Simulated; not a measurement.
# Cu2Ga2S4, PBE: a self-consistent calculation at fixed positions

Program: an electronic-structure code (development build), plane waves with its own PAW datasets. The cell is strained, with displaced atoms. It was generated, and needn't be a real material.

## Input

Lengths are in Å, energies in eV and positions fractional. Keys for the starting density, mixing and convergence are left out.

```yaml
crystal:
  lattice:
    - [0.120746, 5.380325, -0.05615]
    - [5.023144, 0.120746, -0.055044]
    - [2.625847, 2.805521, -5.510254]
  atoms:
    - { symbol: Cu, position: [0.001267, 0.993425, 0.006638] }
    - { symbol: Cu, position: [0.750352, 0.243813, 0.495919] }
    - { symbol: Ga, position: [0.478078, 0.500737, 0.004638] }
    - { symbol: Ga, position: [0.25091, 0.722919, 0.51104] }
    - { symbol: S, position: [0.394043, 0.388782, 0.740228] }
    - { symbol: S, position: [0.591942, 0.136818, 0.25253] }
    - { symbol: S, position: [0.885646, 0.859828, 0.738925] }
    - { symbol: S, position: [0.137195, 0.632064, 0.249686] }
kpoints:
  mp_grid: { grid: [4, 4, 4], shift: [0.0, 0.0, 0.5] }
magnetization:
  spin_polarized: false
scf:
  occupations: { method: cold, width: 0.0142 }
  lower_state_search: "off"
hamiltonian:
  pseudopotentials: { kind: paw }
  xc: pbe
basis:
  ecutwfc: 420
```

## Result

- Free energy: -24428.5036 eV per cell, -3053.5630 eV per atom (its zero depends on the PAW datasets)
- Energy extrapolated to zero smearing: -24428.5036 eV per cell
- Valence electrons: 88
- k-points at the start of the run: 32
- Spin: not polarised

Electrons near each atom are the smooth valence density's integral over a sphere (radii in Å: Cu 1.40, Ga 1.40, S 1.32). The spheres may overlap, only waves up to 11 Å⁻¹ are summed, and the values aren't ionic charges.

| Atom | Electrons |
|---|---|
| Cu 1 | 18.61 |
| Cu 2 | 18.75 |
| Ga 3 | 12.53 |
| Ga 4 | 12.57 |
| S 5 | 5.60 |
| S 6 | 5.52 |
| S 7 | 5.51 |
| S 8 | 5.59 |

Long-wave Fourier components of the smooth valence density, as the integral over the cell of the density times exp(-iG·r), in electrons:

| h k l | d, Å | Re | Im |
|---|---|---|---|
| 0 0 1 | 5.453 | -0.67 | -0.74 |
| 1 0 1 | 4.860 | 6.22 | -7.47 |
| 1 0 0 | 4.784 | 5.16 | 3.65 |
| 0 1 1 | 4.594 | 5.32 | 5.92 |
| 0 1 0 | 4.524 | 4.21 | -4.94 |
| 1 1 1 | 3.756 | 0.03 | -0.87 |
| 1 -1 0 | 3.587 | 0.15 | 1.47 |
| 1 1 2 | 3.136 | 48.3 | -9.83 |
| 1 1 0 | 3.052 | 47.8 | 14.5 |
| 1 0 2 | 3.039 | 4.17 | 4.05 |
| 1 -1 -1 | 2.998 | 46.8 | -10.8 |
| 1 -1 1 | 2.995 | 46.3 | 7.68 |
| 1 0 -1 | 2.984 | 5.45 | -7.07 |
| 0 1 2 | 2.973 | 7.18 | -5.78 |

This state isn't known to be the ground state.
